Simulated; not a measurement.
# KAg2S4Hg, PBE: a self-consistent calculation at fixed positions

Program: an electronic-structure code (development build), plane waves with its own PAW datasets. The cell is a known structure type with other elements put in, then strained and with its atoms displaced. It was generated, and needn't be a real material.

## Input

Lengths are in Å, energies in eV and positions fractional. Keys for the starting density, mixing and convergence are left out.

```yaml
crystal:
  lattice:
    - [-3.446114, 3.4137, 4.240111]
    - [3.384963, -3.397088, 4.17665]
    - [3.486397, 3.43737, -4.226554]
  atoms:
    - { symbol: K, position: [0.005026, 0.992704, 0.997225] }
    - { symbol: Ag, position: [0.754006, 0.267902, 0.515026] }
    - { symbol: Ag, position: [0.248049, 0.754471, 0.516305] }
    - { symbol: S, position: [0.857032, 0.450847, 0.009372] }
    - { symbol: S, position: [0.553418, 0.544026, 0.415326] }
    - { symbol: S, position: [0.457885, 0.866048, 0.003646] }
    - { symbol: S, position: [0.121461, 0.144203, 0.598993] }
    - { symbol: Hg, position: [0.516498, 0.511356, 0.00151] }
kpoints:
  mp_grid: { grid: [4, 4, 4], shift: [0.5, 0.0, 0.0] }
magnetization:
  spin_polarized: false
scf:
  occupations: { method: fermi_dirac }
  lower_state_search: "off"
hamiltonian:
  pseudopotentials: { kind: paw }
  xc: pbe
basis:
  ecutwfc: 420
```

## Result

- Free energy: -34140.8755 eV per cell, -4267.6094 eV per atom (its zero depends on the PAW datasets)
- Energy extrapolated to zero smearing: -34140.7634 eV per cell
- Valence electrons: 91
- k-points at the start of the run: 32
- Spin: not polarised

Electrons near each atom are the smooth valence density's integral over a sphere (radii in Å: K 1.40, Ag 1.40, S 1.32, Hg 1.40). The spheres may overlap, only waves up to 11 Å⁻¹ are summed, and the values aren't ionic charges.

| Atom | Electrons |
|---|---|
| K 1 | 7.85 |
| Ag 2 | 17.97 |
| Ag 3 | 17.90 |
| S 4 | 5.33 |
| S 5 | 5.23 |
| S 6 | 5.29 |
| S 7 | 5.23 |
| Hg 8 | 18.89 |

Long-wave Fourier components of the smooth valence density, as its integral over the cell times exp(-iG·r), in electrons:

| h k l | d, Å | Re | Im |
|---|---|---|---|
| 1 0 -1 | 5.361 | -13.8 | 0.75 |
| 1 0 0 | 5.324 | -11.6 | 2.24 |
| 0 1 -1 | 5.302 | -10.7 | 1.07 |
| 0 1 0 | 5.285 | -13.9 | 1.29 |
| 0 0 1 | 4.880 | -7.01 | 3.08 |
| 1 -1 0 | 4.823 | -7.10 | -2.76 |
| 1 1 -1 | 4.208 | -15.2 | -3.52 |
| 1 -1 -1 | 3.435 | 36.1 | 2.91 |
| 1 -1 1 | 3.425 | 35.6 | -1.65 |
| 1 1 -2 | 3.199 | 44.7 | -8.52 |
| 2 0 -1 | 3.192 | 43.0 | 8.47 |
| 1 1 0 | 3.175 | 43.9 | -13.9 |
| 0 2 -1 | 3.150 | 43.4 | 7.25 |
| 1 0 -2 | 2.907 | -5.88 | 5.71 |

This state isn't known to be the ground state.
